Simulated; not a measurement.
# GaTl2Cl6, PBE with spin-orbit coupling: a self-consistent calculation at fixed positions

Program: an electronic-structure code (development build), plane waves with its own PAW datasets. The cell is a known structure type with other elements put in, at an estimated volume. It was generated, and needn't be a real material.

## Input

Lengths are in Å, energies in eV and positions fractional. Keys for the starting density, mixing and convergence are left out.

```yaml
crystal:
  lattice:
    - [0.0, 4.891068, 4.891068]
    - [4.891068, 0.0, 4.891068]
    - [4.891068, 4.891068, 0.0]
  atoms:
    - { symbol: Ga, position: [0.0, 0.0, 0.0] }
    - { symbol: Tl, position: [0.25, 0.25, 0.25] }
    - { symbol: Tl, position: [0.75, 0.75, 0.75] }
    - { symbol: Cl, position: [0.76, 0.24, 0.24] }
    - { symbol: Cl, position: [0.24, 0.76, 0.24] }
    - { symbol: Cl, position: [0.24, 0.76, 0.76] }
    - { symbol: Cl, position: [0.76, 0.24, 0.76] }
    - { symbol: Cl, position: [0.24, 0.24, 0.76] }
    - { symbol: Cl, position: [0.76, 0.76, 0.24] }
kpoints:
  mp_grid: { grid: [3, 3, 3], shift: [0.0, 0.0, 0.0] }
magnetization:
  noncollinear: true
  spin_orbit: true
scf:
  occupations: { method: gaussian, width: 0.0211 }
hamiltonian:
  pseudopotentials: { kind: paw_fr }
  xc: pbe
basis:
  ecutwfc: 420
```

## Result

- Free energy: -33227.4733 eV per cell, -3691.9415 eV per atom (its zero depends on the PAW datasets)
- Energy extrapolated to zero smearing: -33227.4708 eV per cell
- Valence electrons: 81
- k-points at the start of the run: 4
- Spin: spinor wavefunctions, with every site's spin moment under 0.01 μB

Electrons near each atom are the smooth valence density's integral over a sphere (radii in Å: Ga 1.40, Tl 1.40, Cl 1.28). The spheres may overlap, only waves up to 11 Å⁻¹ are summed, and the values aren't ionic charges.

| Atom | Electrons |
|---|---|
| Ga 1 | 12.22 |
| Tl 2 | 11.08 |
| Tl 3 | 11.08 |
| Cl 4 | 6.16 |
| Cl 5 | 6.16 |
| Cl 6 | 6.16 |
| Cl 7 | 6.16 |
| Cl 8 | 6.16 |
| Cl 9 | 6.16 |

Long-wave Fourier components of the smooth valence density, as its integral over the cell times exp(-iG·r), in electrons:

| h k l | d, Å | Re | Im |
|---|---|---|---|
| 0 0 1 | 5.648 | 13.5 | 0.00 |
| 0 1 0 | 5.648 | 13.5 | 0.00 |
| 1 0 0 | 5.648 | 13.5 | 0.00 |
| 1 1 1 | 5.648 | 13.5 | 0.00 |
| 0 1 1 | 4.891 | 2.12 | 0.00 |
| 1 0 1 | 4.891 | 2.12 | 0.00 |
| 1 1 0 | 4.891 | 2.12 | 0.00 |
| 0 1 -1 | 3.458 | 17.1 | 0.00 |
| 1 0 -1 | 3.458 | 17.1 | 0.00 |
| 1 1 2 | 3.458 | 17.1 | 0.00 |
| 1 2 1 | 3.458 | 17.1 | 0.00 |
| 1 -1 0 | 3.458 | 17.1 | 0.00 |
| 2 1 1 | 3.458 | 17.1 | 0.00 |
| 0 1 2 | 2.949 | 8.46 | 0.00 |

This state isn't known to be the ground state.
